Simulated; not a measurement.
# Te4Pt2Br2, HSE06: a self-consistent calculation at fixed positions

Program: an electronic-structure code (development build), plane waves with its own PAW datasets. The cell is a known structure type with other elements put in, then strained and with its atoms displaced. It was generated, and needn't be a real material.

## Input

Lengths are in Å, energies in eV and positions fractional. Keys for the starting density, mixing and convergence are left out.

```yaml
crystal:
  lattice:
    - [3.971269, -0.000223, 0.005013]
    - [1.985964, -6.026826, -0.032881]
    - [-0.01094, -0.052323, -8.724932]
  atoms:
    - { symbol: Te, position: [0.606563, 0.734363, 0.936648] }
    - { symbol: Te, position: [0.302967, 0.231458, 0.421646] }
    - { symbol: Te, position: [0.415835, 0.1681, 0.030509] }
    - { symbol: Te, position: [0.564715, 0.76881, 0.556455] }
    - { symbol: Pt, position: [0.056392, 0.849021, 0.740385] }
    - { symbol: Pt, position: [0.912509, 0.152973, 0.237546] }
    - { symbol: Br, position: [0.832877, 0.350573, 0.763378] }
    - { symbol: Br, position: [0.192683, 0.687447, 0.247898] }
kpoints:
  mp_grid: { grid: [3, 2, 1], shift: [0, 0, 0] }
magnetization:
  spin_polarized: false
scf:
  occupations: { method: fermi_dirac, width: 0.01 }
hamiltonian:
  pseudopotentials: { kind: paw }
  xc: hse06
basis:
  ecutwfc: 420
```

## Result

The hybrid ran on the mesh above. Its free energy and density were then corrected to a 5×3×2 mesh, by adding the change that a PBE run showed between the two meshes.

- Free energy: -58558.2773 eV per cell, -7319.7847 eV per atom (its zero depends on the PAW datasets)
- Valence electrons: 114
- k-points at the start of the run: 4
- Spin: not polarised

Electrons near each atom are the smooth valence density's integral over a sphere (radii in Å: Te 1.40, Pt 1.40, Br 1.40). The spheres may overlap, only waves up to 11 Å⁻¹ are summed, and the values aren't ionic charges.

| Atom | Electrons |
|---|---|
| Te 1 | 14.04 |
| Te 2 | 14.10 |
| Te 3 | 14.08 |
| Te 4 | 14.04 |
| Pt 5 | 17.07 |
| Pt 6 | 17.12 |
| Br 7 | 6.09 |
| Br 8 | 6.03 |

Long-wave Fourier components of the smooth valence density, as its integral over the cell times exp(-iG·r), in electrons:

| h k l | d, Å | Re | Im |
|---|---|---|---|
| 0 0 1 | 8.725 | 2.15 | 1.06 |
| 0 1 0 | 6.026 | 21.2 | 2.23 |
| 0 1 1 | 4.986 | -30.6 | -4.62 |
| 0 1 -1 | 4.931 | 34.7 | 0.84 |
| 0 0 2 | 4.362 | -1.78 | 2.97 |
| 1 1 0 | 3.772 | -4.69 | -9.72 |
| 1 0 0 | 3.772 | -5.31 | -2.85 |
| 0 1 2 | 3.554 | 0.03 | -4.28 |
| 0 1 -2 | 3.514 | -9.62 | 5.23 |
| 1 0 -1 | 3.470 | 1.17 | 8.16 |
| 1 1 1 | 3.464 | 2.64 | 2.82 |
| 1 1 -1 | 3.461 | -2.20 | 2.15 |
| 1 0 1 | 3.454 | -9.33 | 4.99 |
| 0 2 0 | 3.013 | -42.4 | -8.99 |

This state isn't known to be the ground state.
